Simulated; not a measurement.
# SnTl2As2Se6, r2SCAN: a self-consistent calculation at fixed positions

Program: an electronic-structure code (development build), plane waves with its own PAW datasets. The cell is a known structure type with other elements put in, at an estimated volume, with no exact symmetry. It was generated, and needn't be a real material.

## Input

Lengths are in Å, energies in eV and positions fractional. Keys for the starting density, mixing and convergence are left out.

```yaml
crystal:
  lattice:
    - [6.89294869, 0.03245377, -0.01766456]
    - [-3.41836872, 5.92629856, 0.01613104]
    - [-0.01894416, 0.00903852, 7.41904063]
  atoms:
    - { symbol: Sn, position: [0.00059, 0.024803, 0.972023] }
    - { symbol: Tl, position: [0.362772, 0.677066, 0.408842] }
    - { symbol: Tl, position: [0.678111, 0.327301, 0.606134] }
    - { symbol: As, position: [0.347381, 0.645171, 0.910973] }
    - { symbol: As, position: [0.619793, 0.297217, 0.059212] }
    - { symbol: Se, position: [0.248756, 0.363452, 0.784914] }
    - { symbol: Se, position: [0.668383, 0.85176, 0.748705] }
    - { symbol: Se, position: [0.114511, 0.793653, 0.75122] }
    - { symbol: Se, position: [0.790767, 0.65081, 0.168641] }
    - { symbol: Se, position: [0.299385, 0.123599, 0.233014] }
    - { symbol: Se, position: [0.89481, 0.209216, 0.2083] }
kpoints:
  mp_grid: { grid: [3, 3, 3], shift: [0.5, 0.0, 0.0] }
magnetization:
  spin_polarized: false
scf:
  occupations: { method: fermi_dirac }
  lower_state_search: "off"
hamiltonian:
  pseudopotentials: { kind: paw }
  xc: r2scan
basis:
  ecutwfc: 500
```

## Result

- Free energy: -71554.2745 eV per cell, -6504.9340 eV per atom (its zero depends on the PAW datasets)
- Energy extrapolated to zero smearing: -71554.2734 eV per cell
- Valence electrons: 166
- k-points at the start of the run: 14
- Spin: not polarised

Electrons near each atom are the smooth valence density's integral over a sphere (radii in Å: Sn 1.40, Tl 1.40, As 1.40, Se 1.40). The spheres may overlap, only waves up to 11 Å⁻¹ are summed, and the values aren't ionic charges.

| Atom | Electrons |
|---|---|
| Sn 1 | 12.41 |
| Tl 2 | 11.14 |
| Tl 3 | 11.12 |
| As 4 | 14.70 |
| As 5 | 14.17 |
| Se 6 | 15.71 |
| Se 7 | 15.19 |
| Se 8 | 15.00 |
| Se 9 | 15.16 |
| Se 10 | 15.10 |
| Se 11 | 15.07 |

Long-wave Fourier components of the smooth valence density, as its integral over the cell times exp(-iG·r), in electrons:

| h k l | d, Å | Re | Im |
|---|---|---|---|
| 0 0 1 | 7.419 | 34.2 | 7.42 |
| 1 0 0 | 5.987 | -2.75 | -2.58 |
| 0 1 0 | 5.942 | -1.56 | -1.54 |
| 1 -1 0 | 5.938 | 11.6 | 2.59 |
| 1 0 -1 | 4.667 | -7.02 | 5.98 |
| 1 0 1 | 4.652 | 24.7 | -0.70 |
| 1 -1 -1 | 4.649 | 34.0 | -2.96 |
| 0 1 1 | 4.644 | -21.5 | -10.2 |
| 0 1 -1 | 4.632 | 29.1 | -1.98 |
| 1 -1 1 | 4.623 | -3.20 | 0.04 |
| 0 0 2 | 3.709 | -37.2 | -8.81 |
| 1 1 0 | 3.449 | 21.5 | 0.98 |
| 2 -1 0 | 3.446 | 18.4 | -7.65 |
| 1 -2 0 | 3.421 | 20.5 | -4.49 |

This state isn't known to be the ground state.
